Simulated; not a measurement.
# Cd2O8C4, PBE: a self-consistent calculation at fixed positions

Program: an electronic-structure code (development build), plane waves with its own PAW datasets. The cell is strained, with displaced atoms. It was generated, and needn't be a real material.

## Input

Lengths are in Å, energies in eV and positions fractional. Keys for the starting density, mixing and convergence are left out.

```yaml
crystal:
  lattice:
    - [5.895255, -0.029959, -0.032789]
    - [-0.027007, 5.318305, -0.009833]
    - [-2.41712, 0.002145, 5.383784]
  atoms:
    - { symbol: Cd, position: [0.999798, 0.007193, 0.002985] }
    - { symbol: Cd, position: [0.496776, 0.503222, 0.497233] }
    - { symbol: O, position: [0.889455, 0.233684, 0.263342] }
    - { symbol: O, position: [0.617674, 0.729898, 0.241481] }
    - { symbol: O, position: [0.106208, 0.756137, 0.734167] }
    - { symbol: O, position: [0.392866, 0.27189, 0.763648] }
    - { symbol: O, position: [0.837138, 0.194876, 0.612245] }
    - { symbol: O, position: [0.670445, 0.699615, 0.879354] }
    - { symbol: O, position: [0.183299, 0.80013, 0.389549] }
    - { symbol: O, position: [0.316197, 0.31161, 0.104231] }
    - { symbol: C, position: [0.906602, 0.119561, 0.447564] }
    - { symbol: C, position: [0.587384, 0.615116, 0.032009] }
    - { symbol: C, position: [0.08559, 0.884909, 0.540567] }
    - { symbol: C, position: [0.415449, 0.385456, 0.965142] }
kpoints:
  mp_grid: { grid: [4, 4, 4], shift: [0.0, 0.5, 0.5] }
magnetization:
  spin_polarized: false
scf:
  occupations: { method: fermi_dirac }
  lower_state_search: "off"
hamiltonian:
  pseudopotentials: { kind: paw }
  xc: pbe
basis:
  ecutwfc: 420
```

## Result

- Free energy: -22048.2631 eV per cell, -1574.8759 eV per atom (its zero depends on the PAW datasets)
- Energy extrapolated to zero smearing: -22048.2631 eV per cell
- Valence electrons: 104
- k-points at the start of the run: 32
- Spin: not polarised

Electrons near each atom are the smooth valence density's integral over a sphere (radii in Å: Cd 1.40, O 0.95, C 1.06). The spheres may overlap, only waves up to 11 Å⁻¹ are summed, and the values aren't ionic charges.

| Atom | Electrons |
|---|---|
| Cd 1 | 18.59 |
| Cd 2 | 18.62 |
| O 3 | 6.03 |
| O 4 | 5.85 |
| O 5 | 5.87 |
| O 6 | 5.90 |
| O 7 | 5.94 |
| O 8 | 5.93 |
| O 9 | 5.86 |
| O 10 | 5.97 |
| C 11 | 5.71 |
| C 12 | 5.32 |
| C 13 | 5.13 |
| C 14 | 5.53 |

Long-wave Fourier components of the smooth valence density, as its integral over the cell times exp(-iG·r), in electrons:

| h k l | d, Å | Re | Im |
|---|---|---|---|
| 0 0 1 | 5.370 | -0.22 | -0.30 |
| 1 0 0 | 5.364 | 0.36 | -0.29 |
| 0 1 0 | 5.318 | -0.97 | -0.24 |
| 1 0 -1 | 4.961 | 11.9 | 0.47 |
| 1 -1 0 | 3.797 | 41.8 | 2.55 |
| 0 1 -1 | 3.786 | 18.0 | -1.14 |
| 0 1 1 | 3.772 | 17.4 | -1.85 |
| 1 1 0 | 3.756 | 41.4 | -0.63 |
| 1 -1 -1 | 3.639 | 6.18 | 0.30 |
| 1 1 -1 | 3.616 | -5.67 | 0.84 |
| 1 0 1 | 3.191 | 15.3 | -0.29 |
| 1 0 -2 | 2.938 | 0.31 | 0.56 |
| 2 0 -1 | 2.935 | -0.26 | -2.07 |
| 1 -1 1 | 2.747 | 23.3 | -0.03 |

This state isn't known to be the ground state.
